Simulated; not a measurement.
# Cu2Na2Te2Li2Ta2O6, PBE: a self-consistent calculation at fixed positions

Program: an electronic-structure code (development build), plane waves with its own PAW datasets. The cell is a stack of two films. It was generated, and needn't be a real material.

## Input

Lengths are in Å, energies in eV and positions fractional. Keys for the starting density, mixing and convergence are left out.

```yaml
crystal:
  lattice:
    - [4.704658, -0.037486, 0.006178]
    - [0.062398, -7.710328, 0.068628]
    - [0.009248, -0.06172, 7.313056]
  atoms:
    - { symbol: Cu, position: [0.912937, 0.326089, 0.465245] }
    - { symbol: Cu, position: [0.450994, 0.433019, 0.185845] }
    - { symbol: Na, position: [0.370045, 0.092331, 0.289928] }
    - { symbol: Na, position: [0.959082, 0.697661, 0.346661] }
    - { symbol: Te, position: [0.413697, 0.769514, 0.049659] }
    - { symbol: Te, position: [0.98214, 0.296914, 0.064007] }
    - { symbol: Li, position: [0.027922, 0.538038, 0.718563] }
    - { symbol: Li, position: [0.994021, 0.031873, 0.730562] }
    - { symbol: Ta, position: [0.456368, 0.289396, 0.696356] }
    - { symbol: Ta, position: [0.515604, 0.810557, 0.686353] }
    - { symbol: O, position: [0.806278, 0.227203, 0.794631] }
    - { symbol: O, position: [0.42682, 0.057393, 0.612449] }
    - { symbol: O, position: [0.279486, 0.412493, 0.921768] }
    - { symbol: O, position: [0.549253, 0.566006, 0.68709] }
    - { symbol: O, position: [0.697878, 0.86303, 0.905371] }
    - { symbol: O, position: [0.164015, 0.738751, 0.834481] }
kpoints:
  mp_grid: { grid: [4, 3, 3], shift: [0.5, 0.0, 0.5] }
magnetization:
  spin_polarized: false
scf:
  occupations: { method: fermi_dirac }
  lower_state_search: "off"
hamiltonian:
  pseudopotentials: { kind: paw }
  xc: pbe
basis:
  ecutwfc: 420
```

## Result

- Free energy: -53858.0892 eV per cell, -3366.1306 eV per atom (its zero depends on the PAW datasets)
- Energy extrapolated to zero smearing: -53857.9623 eV per cell
- Valence electrons: 156
- k-points at the start of the run: 18
- Spin: not polarised

Electrons near each atom are the smooth valence density's integral over a sphere (radii in Å: Cu 1.40, Na 1.40, Te 1.40, Li 1.40, Ta 1.40, O 0.95). The spheres may overlap, only waves up to 11 Å⁻¹ are summed, and the values aren't ionic charges.

| Atom | Electrons |
|---|---|
| Cu 1 | 18.30 |
| Cu 2 | 18.41 |
| Na 3 | 8.37 |
| Na 4 | 8.29 |
| Te 5 | 14.61 |
| Te 6 | 14.28 |
| Li 7 | 3.21 |
| Li 8 | 3.27 |
| Ta 9 | 11.68 |
| Ta 10 | 11.88 |
| O 11 | 5.78 |
| O 12 | 5.79 |
| O 13 | 5.76 |
| O 14 | 5.72 |
| O 15 | 5.86 |
| O 16 | 5.72 |

Long-wave Fourier components of the smooth valence density, as its integral over the cell times exp(-iG·r), in electrons:

| h k l | d, Å | Re | Im |
|---|---|---|---|
| 0 1 0 | 7.709 | -22.3 | -18.4 |
| 0 0 1 | 7.312 | 8.09 | 5.96 |
| 0 1 1 | 5.352 | -13.7 | 25.2 |
| 0 1 -1 | 5.260 | 5.49 | -0.77 |
| 1 0 0 | 4.704 | -19.6 | -7.41 |
| 1 1 0 | 4.045 | 2.05 | -16.7 |
| 1 -1 0 | 3.987 | -10.6 | 17.7 |
| 1 0 1 | 3.961 | -18.0 | -21.2 |
| 1 0 -1 | 3.952 | -3.70 | -6.90 |
| 0 2 0 | 3.854 | -32.0 | 30.9 |
| 0 0 2 | 3.656 | -9.29 | -13.4 |
| 1 1 1 | 3.556 | 11.3 | 5.72 |
| 1 1 -1 | 3.523 | 12.4 | 5.47 |
| 1 -1 -1 | 3.511 | 20.8 | 29.1 |

This state isn't known to be the ground state.
